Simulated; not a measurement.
# Fe4Hf2, PBE: a self-consistent calculation at fixed positions

Program: an electronic-structure code (development build), plane waves with its own PAW datasets. The cell is a known structure type with other elements put in, then strained and with its atoms displaced. It was generated, and needn't be a real material.

## Input

Lengths are in Å, energies in eV and positions fractional. Keys for the starting density, mixing and convergence are left out.

```yaml
crystal:
  lattice:
    - [-0.015045, 3.581786, 3.566287]
    - [3.338176, 0.038702, 3.512541]
    - [3.414321, 3.604185, -0.037444]
  atoms:
    - { symbol: Fe, position: [0.613618, 0.614482, 0.643629] }
    - { symbol: Fe, position: [0.122249, 0.622176, 0.621374] }
    - { symbol: Fe, position: [0.62394, 0.620176, 0.120657] }
    - { symbol: Fe, position: [0.612388, 0.139156, 0.625918] }
    - { symbol: Hf, position: [0.001072, 0.014759, 0.009728] }
    - { symbol: Hf, position: [0.242484, 0.269332, 0.24435] }
kpoints:
  mp_grid: { grid: [5, 5, 5], shift: [0.5, 0.5, 0.5] }
magnetization:
  spin_polarized: false
scf:
  occupations: { method: fermi_dirac }
  lower_state_search: "off"
hamiltonian:
  pseudopotentials: { kind: paw }
  xc: pbe
basis:
  ecutwfc: 420
```

## Result

- Free energy: -49365.8434 eV per cell, -8227.6406 eV per atom (its zero depends on the PAW datasets)
- Energy extrapolated to zero smearing: -49365.6661 eV per cell
- Valence electrons: 116
- k-points at the start of the run: 63
- Spin: not polarised

Electrons near each atom are the smooth valence density's integral over a sphere (radii in Å: Fe 1.40, Hf 1.40). The spheres may overlap, only waves up to 11 Å⁻¹ are summed, and the values aren't ionic charges.

| Atom | Electrons |
|---|---|
| Fe 1 | 16.05 |
| Fe 2 | 16.04 |
| Fe 3 | 16.05 |
| Fe 4 | 16.06 |
| Hf 5 | 24.07 |
| Hf 6 | 24.06 |

Long-wave Fourier components of the smooth valence density, as its integral over the cell times exp(-iG·r), in electrons:

| h k l | d, Å | Re | Im |
|---|---|---|---|
| 0 0 1 | 4.098 | 3.77 | -1.94 |
| 1 0 0 | 4.061 | 1.52 | -3.28 |
| 1 1 1 | 4.037 | 3.17 | -2.28 |
| 0 1 0 | 3.978 | -2.70 | -5.37 |
| 1 0 1 | 3.573 | -0.56 | -2.86 |
| 1 1 0 | 3.557 | 1.83 | -0.37 |
| 0 1 1 | 3.382 | 0.17 | -1.32 |
| 2 1 1 | 2.527 | 30.3 | -2.76 |
| 0 1 -1 | 2.515 | 30.1 | -0.23 |
| 1 0 -1 | 2.484 | 29.8 | 4.03 |
| 1 1 2 | 2.478 | 29.7 | -2.71 |
| 1 -1 0 | 2.435 | 29.4 | 1.91 |
| 1 2 1 | 2.420 | 28.7 | -4.17 |
| 1 0 2 | 2.156 | 24.7 | 23.4 |

This state isn't known to be the ground state.
